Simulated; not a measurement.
# Rb4Se8Si2, r2SCAN: a self-consistent calculation at fixed positions

Program: an electronic-structure code (development build), plane waves with its own PAW datasets. The cell is a slab in vacuum. It was generated, and needn't be a real material.

## Input

Lengths are in Å, energies in eV and positions fractional. Keys for the starting density, mixing and convergence are left out.

```yaml
crystal:
  lattice:
    - [7.500912, 0.0, 0.0]
    - [-0.29823, -12.79198, 0.0]
    - [0.0, 0.0, 21.63994356]
  atoms:
    - { symbol: Rb, position: [0.886303, 0.528413, 0.54703858] }
    - { symbol: Rb, position: [0.426818, 0.858703, 0.54621486] }
    - { symbol: Rb, position: [0.382338, 0.321811, 0.60720785] }
    - { symbol: Rb, position: [0.90913, 0.108956, 0.49171793] }
    - { symbol: Se, position: [0.396641, 0.088033, 0.45979735] }
    - { symbol: Se, position: [0.405287, 0.700567, 0.39279215] }
    - { symbol: Se, position: [0.907163, 0.811211, 0.55009268] }
    - { symbol: Se, position: [0.412961, 0.60262, 0.53442347] }
    - { symbol: Se, position: [0.631753, 0.344114, 0.45150908] }
    - { symbol: Se, position: [0.636192, 0.478087, 0.40848226] }
    - { symbol: Se, position: [0.170778, 0.501293, 0.4023098] }
    - { symbol: Se, position: [0.146799, 0.32936, 0.44554797] }
    - { symbol: Si, position: [0.40621, 0.256318, 0.40900095] }
    - { symbol: Si, position: [0.372093, 0.566058, 0.44365048] }
kpoints:
  mp_grid: { grid: [3, 2, 1], shift: [0.5, 0.0, 0.0] }
magnetization:
  spin_polarized: false
scf:
  occupations: { method: gaussian, width: 0.0737 }
  lower_state_search: "off"
hamiltonian:
  pseudopotentials: { kind: paw }
  xc: r2scan
efield:
  axis: 3
  dipole_correction: true
  amplitude: 0.159
basis:
  ecutwfc: 500
```

## Result

- Free energy: -58217.4717 eV per cell, -4158.3908 eV per atom (its zero depends on the PAW datasets)
- Energy extrapolated to zero smearing: -58217.4331 eV per cell
- Valence electrons: 172
- k-points at the start of the run: 4
- Spin: not polarised

Electrons near each atom are the smooth valence density's integral over a sphere (radii in Å: Rb 1.40, Se 1.40, Si 1.40). The spheres may overlap, only waves up to 11 Å⁻¹ are summed, and the values aren't ionic charges.

| Atom | Electrons |
|---|---|
| Rb 1 | 7.44 |
| Rb 2 | 7.44 |
| Rb 3 | 7.42 |
| Rb 4 | 7.43 |
| Se 5 | 14.94 |
| Se 6 | 15.17 |
| Se 7 | 14.75 |
| Se 8 | 15.27 |
| Se 9 | 15.75 |
| Se 10 | 15.64 |
| Se 11 | 15.38 |
| Se 12 | 15.11 |
| Si 13 | 3.37 |
| Si 14 | 4.92 |

Long-wave Fourier components of the smooth valence density, as its integral over the cell times exp(-iG·r), in electrons:

| h k l | d, Å | Re | Im |
|---|---|---|---|
| 0 0 1 | 21.640 | -154 | -27.2 |
| 0 1 0 | 12.792 | -48.9 | -4.48 |
| 0 1 1 | 11.012 | 32.2 | 24.0 |
| 0 1 -1 | 11.012 | 49.0 | -14.0 |
| 0 0 2 | 10.820 | 108 | 43.8 |
| 0 1 2 | 8.261 | 0.27 | -36.5 |
| 0 1 -2 | 8.261 | -38.6 | 24.3 |
| 1 0 0 | 7.499 | -33.5 | -23.3 |
| 0 0 3 | 7.213 | -50.9 | -44.3 |
| 1 0 1 | 7.085 | 19.0 | 30.2 |
| 1 0 -1 | 7.085 | 37.8 | 7.72 |
| 1 -1 0 | 6.536 | 12.5 | 7.17 |
| 1 1 0 | 6.404 | 11.2 | 5.03 |
| 0 2 0 | 6.396 | 4.50 | 4.99 |

This state isn't known to be the ground state.
